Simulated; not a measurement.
# Sr2Fe2O4, r2SCAN +U: a self-consistent calculation at fixed positions

Program: an electronic-structure code (development build), plane waves with its own PAW datasets. The cell matches entry 4124111 of the Crystallography Open Database, at 1.034 times its volume per atom.

## Input

Lengths are in Å, energies in eV and positions fractional. Keys for the starting density, mixing and convergence are left out.

```yaml
crystal:
  lattice:
    - [4.03559802, 4.03559802, 0.0]
    - [0.0, 4.03559802, 3.51357815]
    - [4.03559802, 0.0, 3.51357815]
  atoms:
    - { symbol: Sr, position: [0.25, 0.25, 0.25] }
    - { symbol: Sr, position: [0.75, 0.75, 0.75] }
    - { symbol: Fe, position: [0.0, 0.0, 0.0] }
    - { symbol: Fe, position: [0.5, 0.5, 0.5] }
    - { symbol: O, position: [0.25, 0.75, 0.25] }
    - { symbol: O, position: [0.75, 0.25, 0.75] }
    - { symbol: O, position: [0.25, 0.25, 0.75] }
    - { symbol: O, position: [0.75, 0.75, 0.25] }
kpoints:
  mp_grid: { grid: [4, 4, 4], shift: [0.0, 0.5, 0.5] }
magnetization:
  spin_polarized: true
scf:
  occupations: { method: fermi_dirac, width: 0.0161 }
hamiltonian:
  pseudopotentials: { kind: paw }
  xc: r2scan
  hubbard: { projectors: atomic, sites: [{ species: Fe, l: d, u_eff: 2.54 }] }
basis:
  ecutwfc: 500
```

## Result

- Free energy: -18362.0518 eV per cell, -2295.2565 eV per atom (its zero depends on the PAW datasets)
- Energy extrapolated to zero smearing: -18362.0518 eV per cell
- Valence electrons: 76
- k-points at the start of the run: 32 (the crystal's symmetry wasn't imposed)
- Spin: collinear
- Total spin moment of the cell: about 0.0 μB

Electrons near each atom are the smooth valence density's integral over a sphere (radii in Å: Sr 1.40, Fe 1.40, O 0.95). The spheres may overlap, only waves up to 11 Å⁻¹ are summed, and the values aren't ionic charges. The spin moments are the program's own, from other spheres that don't overlap.

| Atom | Electrons | Spin moment, μB |
|---|---|---|
| Sr 1 | 8.08 | 0.00 |
| Sr 2 | 8.08 | 0.00 |
| Fe 3 | 15.57 | -3.38 |
| Fe 4 | 15.57 | 3.38 |
| O 5 | 5.72 | 0.00 |
| O 6 | 5.72 | 0.00 |
| O 7 | 5.72 | 0.00 |
| O 8 | 5.72 | 0.00 |

Long-wave Fourier components of the smooth valence density, as its integral over the cell times exp(-iG·r), in electrons:

| h k l | d, Å | Re | Im |
|---|---|---|---|
| 1 0 1 | 4.036 | 13.3 | 0.00 |
| 1 1 0 | 4.036 | 13.3 | 0.00 |
| 0 1 1 | 3.514 | 33.3 | 0.00 |
| 0 1 -1 | 2.854 | 13.1 | 0.00 |
| 2 1 1 | 2.854 | 13.1 | 0.00 |
| 1 0 -1 | 2.650 | 28.8 | 0.00 |
| 1 1 2 | 2.650 | 28.8 | 0.00 |
| 1 2 1 | 2.650 | 28.8 | 0.00 |
| 1 -1 0 | 2.650 | 28.8 | 0.00 |
| 0 0 2 | 2.215 | -1.29 | 0.00 |
| 0 2 0 | 2.215 | -1.29 | 0.00 |
| 2 0 0 | 2.215 | -1.29 | 0.00 |
| 2 2 2 | 2.215 | -1.29 | 0.00 |
| 2 0 2 | 2.018 | 34.3 | 0.00 |

This state isn't known to be the ground state.
